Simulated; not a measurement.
# Ru2S4, a composed functional: a self-consistent calculation at fixed positions

Program: an electronic-structure code (development build), plane waves with its own PAW datasets. The cell is a known structure type with other elements put in, at an estimated volume. It was generated, and needn't be a real material.

## Input

Lengths are in Å, energies in eV and positions fractional. Keys for the starting density, mixing and convergence are left out.

```yaml
crystal:
  lattice:
    - [5.556333, 0.0, 0.0]
    - [0.0, 6.254206, 0.0]
    - [0.0, 0.0, 3.00295]
  atoms:
    - { symbol: Ru, position: [0.0, 0.0, 0.0] }
    - { symbol: Ru, position: [0.5, 0.5, 0.5] }
    - { symbol: S, position: [0.1848, 0.3596, 0.0] }
    - { symbol: S, position: [0.8152, 0.6404, 0.0] }
    - { symbol: S, position: [0.6848, 0.1404, 0.5] }
    - { symbol: S, position: [0.3152, 0.8596, 0.5] }
kpoints:
  mp_grid: { grid: [2, 2, 4], shift: [0, 0, 0] }
magnetization:
  spin_polarized: false
scf:
  occupations: { method: gaussian, width: 0.2421 }
hamiltonian:
  pseudopotentials: { kind: paw }
  xc: { exchange: pbe, correlation: pbe, exx: { coeff: 0.154 } }
basis:
  ecutwfc: 420
```

## Result

The hybrid ran on the mesh above. Its free energy and density were then corrected to a 3×3×6 mesh, by adding the change that a PBE run showed between the two meshes.

- Free energy: -15368.7318 eV per cell, -2561.4553 eV per atom (its zero depends on the PAW datasets)
- Valence electrons: 56
- k-points at the start of the run: 12
- Spin: not polarised

Electrons near each atom are the smooth valence density's integral over a sphere (radii in Å: Ru 1.40, S 1.32). The spheres may overlap, only waves up to 11 Å⁻¹ are summed, and the values aren't ionic charges.

| Atom | Electrons |
|---|---|
| Ru 1 | 15.10 |
| Ru 2 | 15.10 |
| S 3 | 5.24 |
| S 4 | 5.24 |
| S 5 | 5.24 |
| S 6 | 5.24 |

Long-wave Fourier components of the smooth valence density, as its integral over the cell times exp(-iG·r), in electrons:

| h k l | d, Å | Re | Im |
|---|---|---|---|
| 1 1 0 | 4.154 | 20.2 | 0.00 |
| 1 -1 0 | 4.154 | 20.2 | 0.00 |
| 0 2 0 | 3.127 | 17.8 | 0.00 |
| 2 0 0 | 2.778 | 11.8 | 0.00 |
| 1 2 0 | 2.725 | 7.53 | 0.00 |
| 1 -2 0 | 2.725 | -7.53 | 0.00 |
| 0 1 1 | 2.707 | 12.0 | 0.00 |
| 0 1 -1 | 2.707 | 12.0 | 0.00 |
| 1 0 1 | 2.642 | 20.0 | 0.00 |
| 1 0 -1 | 2.642 | 20.0 | 0.00 |
| 2 1 0 | 2.539 | -4.03 | 0.00 |
| 2 -1 0 | 2.539 | 4.03 | 0.00 |
| 1 1 1 | 2.434 | -4.51 | 0.00 |
| 1 1 -1 | 2.434 | -4.51 | 0.00 |

This state isn't known to be the ground state.
